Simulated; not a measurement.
# S8Y4K2Cu2, RPBE: a self-consistent calculation at fixed positions

Program: an electronic-structure code (development build), plane waves with its own PAW datasets. The cell is a slab in vacuum. It was generated, and needn't be a real material.

## Input

Lengths are in Å, energies in eV and positions fractional. Keys for the starting density, mixing and convergence are left out.

```yaml
crystal:
  lattice:
    - [13.595423, 0.0, 0.0]
    - [-0.008608, 3.942674, 0.0]
    - [0.0, 0.0, 22.58732715]
  atoms:
    - { symbol: S, position: [0.385013, 0.52965, 0.47215111] }
    - { symbol: S, position: [0.888348, 0.021129, 0.48676832] }
    - { symbol: S, position: [0.615884, 0.017988, 0.48241047] }
    - { symbol: S, position: [0.111897, 0.52097, 0.47247229] }
    - { symbol: "Y", position: [0.942348, 0.511703, 0.40778907] }
    - { symbol: "Y", position: [0.432656, 0.007563, 0.54408193] }
    - { symbol: "Y", position: [0.062635, 0.043777, 0.54469773] }
    - { symbol: "Y", position: [0.566866, 0.568353, 0.40462214] }
    - { symbol: S, position: [0.995828, 0.514273, 0.61932493] }
    - { symbol: S, position: [0.49899, 0.52473, 0.62368279] }
    - { symbol: K, position: [0.749365, 0.540995, 0.55904107] }
    - { symbol: K, position: [0.241658, 0.030048, 0.39269964] }
    - { symbol: S, position: [0.746783, 0.540303, 0.37631721] }
    - { symbol: S, position: [0.255122, 0.049625, 0.58608121] }
    - { symbol: Cu, position: [0.75221, 0.024576, 0.4232586] }
    - { symbol: Cu, position: [0.245458, 0.51069, 0.53064818] }
kpoints:
  mp_grid: { grid: [2, 5, 1], shift: [0.0, 0.5, 0.0] }
magnetization:
  spin_polarized: false
scf:
  occupations: { method: fermi_dirac, width: 0.0119 }
  lower_state_search: "off"
hamiltonian:
  pseudopotentials: { kind: paw }
  xc: rpbe
efield:
  axis: 3
  dipole_correction: true
basis:
  ecutwfc: 420
```

## Result

- Free energy: -39028.6706 eV per cell, -2439.2919 eV per atom (its zero depends on the PAW datasets)
- Energy extrapolated to zero smearing: -39028.6672 eV per cell
- Valence electrons: 148
- k-points at the start of the run: 6
- Spin: not polarised

Electrons near each atom are the smooth valence density's integral over a sphere (radii in Å: S 1.32, Y 1.40, K 1.40, Cu 1.40). The spheres may overlap, only waves up to 11 Å⁻¹ are summed, and the values aren't ionic charges.

| Atom | Electrons |
|---|---|
| S 1 | 5.48 |
| S 2 | 5.43 |
| S 3 | 5.45 |
| S 4 | 5.54 |
| Y 5 | 8.79 |
| Y 6 | 8.93 |
| Y 7 | 8.93 |
| Y 8 | 8.87 |
| S 9 | 5.17 |
| S 10 | 5.12 |
| K 11 | 7.82 |
| K 12 | 7.83 |
| S 13 | 5.56 |
| S 14 | 5.42 |
| Cu 15 | 18.94 |
| Cu 16 | 18.84 |

Long-wave Fourier components of the smooth valence density, as its integral over the cell times exp(-iG·r), in electrons:

| h k l | d, Å | Re | Im |
|---|---|---|---|
| 0 0 1 | 22.587 | -130 | -9.38 |
| 1 0 0 | 13.595 | 1.43 | -0.20 |
| 1 0 1 | 11.648 | 15.4 | 2.30 |
| 1 0 -1 | 11.648 | -18.4 | 2.77 |
| 0 0 2 | 11.294 | 86.2 | 14.0 |
| 1 0 2 | 8.687 | -27.1 | -8.11 |
| 1 0 -2 | 8.687 | 30.3 | -8.60 |
| 0 0 3 | 7.529 | -35.0 | -11.5 |
| 2 0 0 | 6.798 | -22.6 | -1.30 |
| 1 0 3 | 6.587 | 31.6 | 14.9 |
| 1 0 -3 | 6.587 | -34.3 | 14.9 |
| 2 0 1 | 6.509 | 20.1 | 12.2 |
| 2 0 -1 | 6.509 | 22.8 | -10.1 |
| 2 0 2 | 5.824 | -15.9 | -15.5 |

This state isn't known to be the ground state.
